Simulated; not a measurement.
# CoI2, r2SCAN: a self-consistent calculation at fixed positions

Program: an electronic-structure code (development build), plane waves with its own PAW datasets. The cell is a known structure type with other elements put in, then strained and with its atoms displaced. It was generated, and needn't be a real material.

## Input

Lengths are in Å, energies in eV and positions fractional. Keys for the starting density, mixing and convergence are left out.

```yaml
crystal:
  lattice:
    - [2.046555, 3.531281, 0.019443]
    - [-2.054309, 3.535758, 0.010187]
    - [0.015465, 0.028582, 6.872195]
  atoms:
    - { symbol: Co, position: [0.999131, 0.066392, 0.989135] }
    - { symbol: I, position: [0.319272, 0.298248, 0.295345] }
    - { symbol: I, position: [0.640427, 0.628315, 0.800359] }
kpoints:
  mp_grid: { grid: [5, 5, 3], shift: [0.5, 0.5, 0.0] }
magnetization:
  spin_polarized: false
scf:
  occupations: { method: fermi_dirac, width: 0.0525 }
  lower_state_search: "off"
hamiltonian:
  pseudopotentials: { kind: paw }
  xc: r2scan
basis:
  ecutwfc: 500
```

## Result

- Free energy: -20186.3327 eV per cell, -6728.7776 eV per atom (its zero depends on the PAW datasets)
- Energy extrapolated to zero smearing: -20186.3063 eV per cell
- Valence electrons: 51
- k-points at the start of the run: 38
- Spin: not polarised

Electrons near each atom are the smooth valence density's integral over a sphere (radii in Å: Co 1.39, I 1.40). The spheres may overlap, only waves up to 11 Å⁻¹ are summed, and the values aren't ionic charges.

| Atom | Electrons |
|---|---|
| Co 1 | 16.20 |
| I 2 | 15.00 |
| I 3 | 15.12 |

Long-wave Fourier components of the smooth valence density, as the integral over the cell of the density times exp(-iG·r), in electrons:

| h k l | d, Å | Re | Im |
|---|---|---|---|
| 0 0 1 | 6.872 | 16.2 | 0.84 |
| 0 1 0 | 3.550 | 0.95 | -8.17 |
| 1 0 0 | 3.543 | 1.37 | -1.48 |
| 1 1 0 | 3.533 | 2.50 | -9.09 |
| 0 0 2 | 3.436 | -5.31 | 14.6 |
| 1 0 1 | 3.160 | -4.94 | 4.10 |
| 0 1 1 | 3.155 | -6.17 | -3.17 |
| 0 1 -1 | 3.154 | 26.7 | 2.98 |
| 1 1 1 | 3.153 | 30.6 | -3.27 |
| 1 0 -1 | 3.139 | 28.7 | 6.40 |
| 1 1 -1 | 3.132 | -3.52 | -17.5 |
| 1 0 2 | 2.477 | 18.7 | -2.20 |
| 1 1 2 | 2.474 | 18.7 | -5.05 |
| 0 1 2 | 2.469 | 18.3 | -6.01 |

This state isn't known to be the ground state. Spin polarisation was switched off, and a magnetic state may lie much lower.
